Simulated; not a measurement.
# K2CuClO2, HSE06: a self-consistent calculation at fixed positions

Program: an electronic-structure code (development build), plane waves with its own PAW datasets. The cell is a known structure type with other elements put in, at an estimated volume. It was generated, and needn't be a real material.

## Input

Lengths are in Å, energies in eV and positions fractional. Keys for the starting density, mixing and convergence are left out.

```yaml
crystal:
  lattice:
    - [2.13056561, 3.69024594, 0.0]
    - [-2.13056561, 3.69024594, 0.0]
    - [0.0, -2.46016396, 9.51692377]
  atoms:
    - { symbol: K, position: [0.255, 0.255, 0.765] }
    - { symbol: K, position: [0.745, 0.745, 0.235] }
    - { symbol: Cu, position: [0.5, 0.5, 0.5], spin: 1.0 }
    - { symbol: Cl, position: [0.0, 0.0, 0.0] }
    - { symbol: O, position: [0.437, 0.437, 0.311] }
    - { symbol: O, position: [0.563, 0.563, 0.689] }
kpoints:
  mp_grid: { grid: [5, 5, 2], shift: [0, 0, 0] }
magnetization:
  spin_polarized: true
scf:
  occupations: { method: fermi_dirac }
hamiltonian:
  pseudopotentials: { kind: paw }
  xc: hse06
basis:
  ecutwfc: 420
```

## Result

- Free energy: -11915.9414 eV per cell, -1985.9902 eV per atom (its zero depends on the PAW datasets)
- Energy extrapolated to zero smearing: -11915.9338 eV per cell
- Valence electrons: 56
- k-points at the start of the run: 18
- Spin: collinear
- Total spin moment of the cell: about 2.0 μB

Electrons near each atom are the smooth valence density's integral over a sphere (radii in Å: K 1.40, Cu 1.40, Cl 1.28, O 0.95). The spheres may overlap, only waves up to 11 Å⁻¹ are summed, and the values aren't ionic charges. The spin moments are the program's own, from other spheres that don't overlap.

| Atom | Electrons | Spin moment, μB |
|---|---|---|
| K 1 | 7.86 | 0.01 |
| K 2 | 7.86 | 0.01 |
| Cu 3 | 19.12 | 0.42 |
| Cl 4 | 6.21 | 0.04 |
| O 5 | 5.47 | 0.66 |
| O 6 | 5.47 | 0.66 |

Long-wave Fourier components of the smooth valence density, as its integral over the cell times exp(-iG·r), in electrons:

| h k l | d, Å | Re | Im |
|---|---|---|---|
| 0 0 1 | 9.517 | -14.3 | 0.00 |
| 0 0 2 | 4.758 | 1.07 | 0.00 |
| 0 1 0 | 3.660 | -20.7 | -0.05 |
| 1 0 0 | 3.660 | -20.7 | 0.05 |
| 1 1 -1 | 3.660 | -20.7 | 0.00 |
| 0 1 -1 | 3.573 | 15.3 | -0.07 |
| 1 0 -1 | 3.573 | 15.3 | 0.07 |
| 1 1 0 | 3.573 | 15.3 | 0.00 |
| 0 1 1 | 3.278 | 29.8 | 0.11 |
| 1 0 1 | 3.278 | 29.8 | -0.11 |
| 1 1 -2 | 3.278 | 29.8 | 0.00 |
| 0 0 3 | 3.172 | -5.50 | 0.00 |
| 0 1 -2 | 3.099 | -8.96 | 0.12 |
| 1 0 -2 | 3.099 | -8.96 | -0.12 |

This state isn't known to be the ground state.
